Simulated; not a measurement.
# Cu2Se2, PBE +U: a self-consistent calculation at fixed positions

Program: an electronic-structure code (development build), plane waves with its own PAW datasets. The cell is a known structure type with other elements put in, at an estimated volume. It was generated, and needn't be a real material.

## Input

Lengths are in Å, energies in eV and positions fractional. Keys for the starting density, mixing and convergence are left out.

```yaml
crystal:
  lattice:
    - [5.29315064, 2.64657532, 2.64657532]
    - [2.64657532, 5.29315064, 2.64657532]
    - [2.64657532, 2.64657532, 5.29315064]
  atoms:
    - { symbol: Cu, position: [0.0, 0.0, 0.0], spin: 1.0 }
    - { symbol: Cu, position: [0.5, 0.5, 0.5], spin: 1.0 }
    - { symbol: Se, position: [0.25, 0.25, 0.25] }
    - { symbol: Se, position: [0.75, 0.75, 0.75] }
kpoints:
  mp_grid: { grid: [6, 6, 6], shift: [0.5, 0.5, 0.5] }
magnetization:
  spin_polarized: true
scf:
  occupations: { method: gaussian, width: 0.0441 }
hamiltonian:
  pseudopotentials: { kind: paw }
  xc: pbe
  hubbard:
    sites: [{ species: Cu, l: d, u_eff: 2.37 }]
    projectors: all-electron-ortho-atomic
basis:
  ecutwfc: 420
```

## Result

- Free energy: -24187.9213 eV per cell, -6046.9803 eV per atom (its zero depends on the PAW datasets)
- Energy extrapolated to zero smearing: -24187.9203 eV per cell
- Valence electrons: 70
- k-points at the start of the run: 28
- Spin: collinear, with every site's spin moment under 0.01 μB

Electrons near each atom are the smooth valence density's integral over a sphere (radii in Å: Cu 1.40, Se 1.40). The spheres may overlap, only waves up to 11 Å⁻¹ are summed, and the values aren't ionic charges.

| Atom | Electrons |
|---|---|
| Cu 1 | 18.42 |
| Cu 2 | 18.42 |
| Se 3 | 14.98 |
| Se 4 | 14.98 |

Long-wave Fourier components of the smooth valence density, as the integral over the cell of the density times exp(-iG·r), in electrons:

| h k l | d, Å | Re | Im |
|---|---|---|---|
| 0 1 1 | 3.056 | 7.40 | 0.00 |
| 1 0 1 | 3.056 | 7.40 | 0.00 |
| 1 1 0 | 3.056 | 7.40 | 0.00 |
| 2 2 2 | 3.056 | 7.35 | 0.00 |
| 1 1 2 | 2.647 | 47.2 | 0.00 |
| 1 2 1 | 2.647 | 47.2 | 0.00 |
| 2 1 1 | 2.647 | 47.2 | 0.00 |
| 1 0 -1 | 1.871 | 36.1 | 0.00 |
| 1 -1 0 | 1.871 | 36.1 | 0.00 |
| 3 3 2 | 1.871 | 36.2 | 0.00 |
| 0 1 -1 | 1.871 | 36.1 | 0.00 |
| 2 3 3 | 1.871 | 36.2 | 0.00 |
| 3 2 3 | 1.871 | 36.2 | 0.00 |
| 0 0 2 | 1.596 | 6.44 | 0.00 |

This state isn't known to be the ground state.
